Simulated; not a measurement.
# Pr2Co2SiC, PBE +U: a self-consistent calculation at fixed positions

Program: an electronic-structure code (development build), plane waves with its own PAW datasets. The cell is strained, with displaced atoms. It was generated, and needn't be a real material.

## Input

Lengths are in Å, energies in eV and positions fractional. Keys for the starting density, mixing and convergence are left out.

```yaml
crystal:
  lattice:
    - [-1.961028, 3.015866, 4.462341]
    - [3.946873, -0.003378, 0.013346]
    - [1.955874, 2.966344, -4.430995]
  atoms:
    - { symbol: Pr, position: [0.309506, 0.815447, 0.692509], spin: 2.0 }
    - { symbol: Pr, position: [0.69911, 0.195553, 0.309613], spin: 2.0 }
    - { symbol: Co, position: [0.800532, 0.515217, 0.795032], spin: 3.0 }
    - { symbol: Co, position: [0.204344, 0.504638, 0.200214], spin: 3.0 }
    - { symbol: Si, position: [0.001141, 0.00658, 0.996488], spin: 0.0 }
    - { symbol: C, position: [0.498742, 0.509108, 0.499534], spin: 0.0 }
kpoints:
  mp_grid: { grid: [4, 5, 4], shift: [0.5, 0.5, 0.0] }
magnetization:
  spin_polarized: true
scf:
  occupations: { method: gaussian, width: 0.1507 }
hamiltonian:
  pseudopotentials: { kind: paw }
  xc: pbe
  hubbard:
    projectors: all-electron-ortho-atomic
    sites:
      - { species: Co, l: d, u_eff: 2.26 }
      - { species: Pr, l: f, u_eff: 5.79 }
basis:
  ecutwfc: 420
```

## Result

- Free energy: -25005.8088 eV per cell, -4167.6348 eV per atom (its zero depends on the PAW datasets)
- Energy extrapolated to zero smearing: -25005.7792 eV per cell
- Valence electrons: 68
- k-points at the start of the run: 40
- Spin: collinear
- Total spin moment of the cell: about 5.1 μB

Electrons near each atom are the smooth valence density's integral over a sphere (radii in Å: Pr 1.40, Co 1.39, Si 1.40, C 1.06). The spheres may overlap, only waves up to 11 Å⁻¹ are summed, and the values aren't ionic charges. The spin moments are the program's own, from other spheres that don't overlap.

| Atom | Electrons | Spin moment, μB |
|---|---|---|
| Pr 1 | 10.46 | 1.97 |
| Pr 2 | 10.45 | 1.98 |
| Co 3 | 17.40 | 0.30 |
| Co 4 | 17.41 | 0.32 |
| Si 5 | 3.60 | 0.00 |
| C 6 | 4.01 | -0.01 |

Long-wave Fourier components of the smooth valence density, as its integral over the cell times exp(-iG·r), in electrons:

| h k l | d, Å | Re | Im |
|---|---|---|---|
| 1 0 0 | 4.990 | 1.99 | -0.01 |
| 0 0 1 | 4.942 | 1.51 | 0.23 |
| 1 0 -1 | 4.453 | 22.2 | -0.68 |
| 0 1 0 | 3.617 | -23.4 | 1.64 |
| 1 -1 -1 | 3.599 | -24.0 | -0.97 |
| 1 -1 0 | 3.297 | -15.7 | -0.21 |
| 0 1 1 | 3.292 | -17.3 | 0.76 |
| 1 0 1 | 2.991 | -6.32 | -0.32 |
| 2 0 -1 | 2.670 | 13.9 | -0.76 |
| 1 1 0 | 2.662 | 1.92 | 0.04 |
| 2 -1 -1 | 2.650 | 3.49 | -0.05 |
| 0 1 -1 | 2.650 | 3.35 | 0.12 |
| 1 0 -2 | 2.648 | 13.6 | -0.46 |
| 1 -1 -2 | 2.633 | 2.07 | 0.13 |

This state isn't known to be the ground state. An open f shell has many self-consistent states, and a run often ends in a higher one.
